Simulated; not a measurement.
# Al2O6NH3, r2SCAN: a self-consistent calculation at fixed positions

Program: an electronic-structure code (development build), plane waves with its own PAW datasets. The cell is a known structure type with other elements put in, at an estimated volume. It was generated, and needn't be a real material.

## Input

Lengths are in Å, energies in eV and positions fractional. Keys for the starting density, mixing and convergence are left out.

```yaml
crystal:
  lattice:
    - [3.09267, 5.356661, 0.0]
    - [-3.09267, 5.356661, 0.0]
    - [0.0, 0.0, 3.405524]
  atoms:
    - { symbol: Al, position: [0.3333, 0.3334, 0.0] }
    - { symbol: Al, position: [0.6667, 0.6666, 0.0] }
    - { symbol: O, position: [0.1796, 0.0, 0.0] }
    - { symbol: O, position: [0.0, 0.8204, 0.0] }
    - { symbol: O, position: [0.8204, 0.1796, 0.0] }
    - { symbol: "N", position: [0.0, 0.0, 0.0] }
    - { symbol: O, position: [0.4486, 0.5514, 0.5] }
    - { symbol: O, position: [0.5514, 0.0, 0.5] }
    - { symbol: O, position: [0.0, 0.4486, 0.5] }
    - { symbol: H, position: [0.308161, 0.691839, 0.5] }
    - { symbol: H, position: [0.691839, 0.0, 0.5] }
    - { symbol: H, position: [0.0, 0.308161, 0.5] }
kpoints:
  mp_grid: { grid: [4, 4, 5], shift: [0.0, 0.0, 0.0] }
magnetization:
  spin_polarized: false
scf:
  occupations: { method: fermi_dirac }
  lower_state_search: "off"
hamiltonian:
  pseudopotentials: { kind: paw }
  xc: r2scan
basis:
  ecutwfc: 500
```

## Result

- Free energy: -4913.6039 eV per cell, -409.4670 eV per atom (its zero depends on the PAW datasets)
- Energy extrapolated to zero smearing: -4913.5694 eV per cell
- Valence electrons: 50
- k-points at the start of the run: 21
- Spin: not polarised

Electrons near each atom are the smooth valence density's integral over a sphere (radii in Å: Al 1.40, O 0.95, N 1.02, H 0.66). The spheres may overlap, only waves up to 11 Å⁻¹ are summed, and the values aren't ionic charges.

| Atom | Electrons |
|---|---|
| Al 1 | 1.50 |
| Al 2 | 1.50 |
| O 3 | 6.44 |
| O 4 | 6.44 |
| O 5 | 6.44 |
| N 6 | 8.67 |
| O 7 | 5.88 |
| O 8 | 5.87 |
| O 9 | 5.88 |
| H 10 | 1.37 |
| H 11 | 1.37 |
| H 12 | 1.37 |

Long-wave Fourier components of the smooth valence density, as its integral over the cell times exp(-iG·r), in electrons:

| h k l | d, Å | Re | Im |
|---|---|---|---|
| 0 1 0 | 5.357 | 7.74 | 0.00 |
| 1 1 0 | 5.357 | 7.75 | 0.00 |
| 1 0 0 | 5.357 | 7.75 | 0.00 |
| 0 0 1 | 3.405 | 2.62 | 0.00 |
| 1 2 0 | 3.093 | -1.09 | 2.39 |
| 1 -1 0 | 3.093 | -1.09 | 2.39 |
| 2 1 0 | 3.093 | -1.09 | -2.39 |
| 0 1 1 | 2.874 | 14.5 | 0.00 |
| 0 1 -1 | 2.874 | 14.5 | 0.00 |
| 1 1 1 | 2.874 | 14.5 | 0.00 |
| 1 1 -1 | 2.874 | 14.5 | 0.00 |
| 1 0 1 | 2.874 | 14.5 | 0.00 |
| 1 0 -1 | 2.874 | 14.5 | 0.00 |
| 0 2 0 | 2.678 | 11.8 | 0.00 |

This state isn't known to be the ground state.
